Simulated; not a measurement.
# Pb2Bi2Br2O4, PBE: a self-consistent calculation at fixed positions

Program: an electronic-structure code (development build), plane waves with its own PAW datasets. The cell is a known structure type with other elements put in, at an estimated volume. It was generated, and needn't be a real material.

## Input

Lengths are in Å, energies in eV and positions fractional. Keys for the starting density, mixing and convergence are left out.

```yaml
crystal:
  lattice:
    - [-5.759153, 0.0, 0.0]
    - [0.0, -5.705931, 0.0]
    - [2.879576, 0.0, 6.358403]
  atoms:
    - { symbol: Pb, position: [0.385, 0.75, 0.77] }
    - { symbol: Pb, position: [0.615, 0.25, 0.23] }
    - { symbol: Bi, position: [0.09, 0.75, 0.18] }
    - { symbol: Bi, position: [0.91, 0.25, 0.82] }
    - { symbol: Br, position: [0.75, 0.75, 0.5] }
    - { symbol: Br, position: [0.25, 0.25, 0.5] }
    - { symbol: O, position: [0.75, 0.0, 0.0] }
    - { symbol: O, position: [0.25, 0.5, 0.0] }
    - { symbol: O, position: [0.25, 0.0, 0.0] }
    - { symbol: O, position: [0.75, 0.5, 0.0] }
kpoints:
  mp_grid: { grid: [4, 3, 3], shift: [0.5, 0.0, 0.5] }
magnetization:
  spin_polarized: false
scf:
  occupations: { method: fermi_dirac }
  lower_state_search: "off"
hamiltonian:
  pseudopotentials: { kind: paw }
  xc: pbe
basis:
  ecutwfc: 420
```

## Result

- Free energy: -56443.6880 eV per cell, -5644.3688 eV per atom (its zero depends on the PAW datasets)
- Energy extrapolated to zero smearing: -56443.6880 eV per cell
- Valence electrons: 96
- k-points at the start of the run: 12
- Spin: not polarised

Electrons near each atom are the smooth valence density's integral over a sphere (radii in Å: Pb 1.40, Bi 1.40, Br 1.40, O 0.95). The spheres may overlap, only waves up to 11 Å⁻¹ are summed, and the values aren't ionic charges.

| Atom | Electrons |
|---|---|
| Pb 1 | 11.81 |
| Pb 2 | 11.81 |
| Bi 3 | 12.61 |
| Bi 4 | 12.61 |
| Br 5 | 6.07 |
| Br 6 | 6.07 |
| O 7 | 5.57 |
| O 8 | 5.57 |
| O 9 | 5.57 |
| O 10 | 5.57 |

Long-wave Fourier components of the smooth valence density, as the integral over the cell of the density times exp(-iG·r), in electrons:

| h k l | d, Å | Re | Im |
|---|---|---|---|
| 0 0 1 | 6.358 | 24.8 | 0.00 |
| 1 0 0 | 5.246 | 3.17 | 0.00 |
| 1 0 -1 | 5.246 | 3.17 | 0.00 |
| 0 1 1 | 4.247 | -0.71 | 0.00 |
| 0 1 -1 | 4.247 | 0.71 | 0.00 |
| 1 1 0 | 3.862 | 14.4 | 0.00 |
| 1 1 -1 | 3.862 | -14.4 | 0.00 |
| 1 -1 0 | 3.862 | -14.4 | 0.00 |
| 1 -1 -1 | 3.862 | 14.4 | 0.00 |
| 1 0 1 | 3.414 | 7.22 | 0.00 |
| 1 0 -2 | 3.414 | 7.22 | 0.00 |
| 0 0 2 | 3.179 | -0.87 | 0.00 |
| 1 1 1 | 2.930 | 32.6 | 0.00 |
| 1 1 -2 | 2.930 | -32.6 | 0.00 |

This state isn't known to be the ground state.
